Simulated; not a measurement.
# BiNiF6, PBE: a self-consistent calculation at fixed positions

Program: an electronic-structure code (development build), plane waves with its own PAW datasets. The cell is a known structure type with other elements put in, then strained and with its atoms displaced. It was generated, and needn't be a real material.

## Input

Lengths are in Å, energies in eV and positions fractional. Keys for the starting density, mixing and convergence are left out.

```yaml
crystal:
  lattice:
    - [2.660656, 4.611402, -0.00255]
    - [-2.664189, 4.613441, -0.038547]
    - [0.033421, -3.096197, 4.835144]
  atoms:
    - { symbol: Bi, position: [0.495638, 0.490937, 0.474655] }
    - { symbol: Ni, position: [0.023354, 0.000181, 0.011611], spin: 2.0 }
    - { symbol: F, position: [0.268344, 0.612205, 0.788222] }
    - { symbol: F, position: [0.899399, 0.242887, 0.749613] }
    - { symbol: F, position: [0.653136, 0.875378, 0.739626] }
    - { symbol: F, position: [0.74465, 0.393977, 0.25974] }
    - { symbol: F, position: [0.108845, 0.777986, 0.261014] }
    - { symbol: F, position: [0.374347, 0.088402, 0.233194] }
kpoints:
  mp_grid: { grid: [4, 4, 4], shift: [0.5, 0.5, 0.5] }
magnetization:
  spin_polarized: true
scf:
  occupations: { method: fermi_dirac }
hamiltonian:
  pseudopotentials: { kind: paw }
  xc: pbe
basis:
  ecutwfc: 420
```

## Result

- Free energy: -23084.7360 eV per cell, -2885.5920 eV per atom (its zero depends on the PAW datasets)
- Energy extrapolated to zero smearing: -23084.6883 eV per cell
- Valence electrons: 75
- k-points at the start of the run: 32
- Spin: collinear
- Total spin moment of the cell: about 1.6 μB

Electrons near each atom are the smooth valence density's integral over a sphere (radii in Å: Bi 1.40, Ni 1.38, F 0.96). The spheres may overlap, only waves up to 11 Å⁻¹ are summed, and the values aren't ionic charges. The spin moments are the program's own, from other spheres that don't overlap.

| Atom | Electrons | Spin moment, μB |
|---|---|---|
| Bi 1 | 12.89 | -0.03 |
| Ni 2 | 17.51 | 1.51 |
| F 3 | 6.65 | 0.02 |
| F 4 | 6.66 | 0.01 |
| F 5 | 6.67 | 0.01 |
| F 6 | 6.75 | 0.00 |
| F 7 | 6.70 | 0.01 |
| F 8 | 6.72 | 0.01 |

Long-wave Fourier components of the smooth valence density, as its integral over the cell times exp(-iG·r), in electrons:

| h k l | d, Å | Re | Im |
|---|---|---|---|
| 0 0 1 | 4.821 | 5.65 | -2.86 |
| 1 1 -1 | 4.406 | 7.59 | 0.91 |
| 1 0 0 | 4.402 | 5.64 | -2.04 |
| 0 1 0 | 4.374 | 6.28 | 0.65 |
| 0 1 -1 | 3.918 | 26.6 | 1.61 |
| 1 0 -1 | 3.875 | 28.2 | -5.18 |
| 1 1 0 | 3.873 | 28.9 | -2.95 |
| 1 1 -2 | 2.858 | 18.1 | -4.46 |
| 1 0 1 | 2.855 | 15.2 | -3.04 |
| 0 1 1 | 2.824 | 16.9 | -0.42 |
| 1 2 -1 | 2.663 | 5.06 | -0.54 |
| 1 -1 0 | 2.662 | 7.99 | -2.09 |
| 2 1 -1 | 2.662 | 1.65 | -1.98 |
| 0 1 -2 | 2.469 | 6.33 | 6.15 |

This state isn't known to be the ground state.
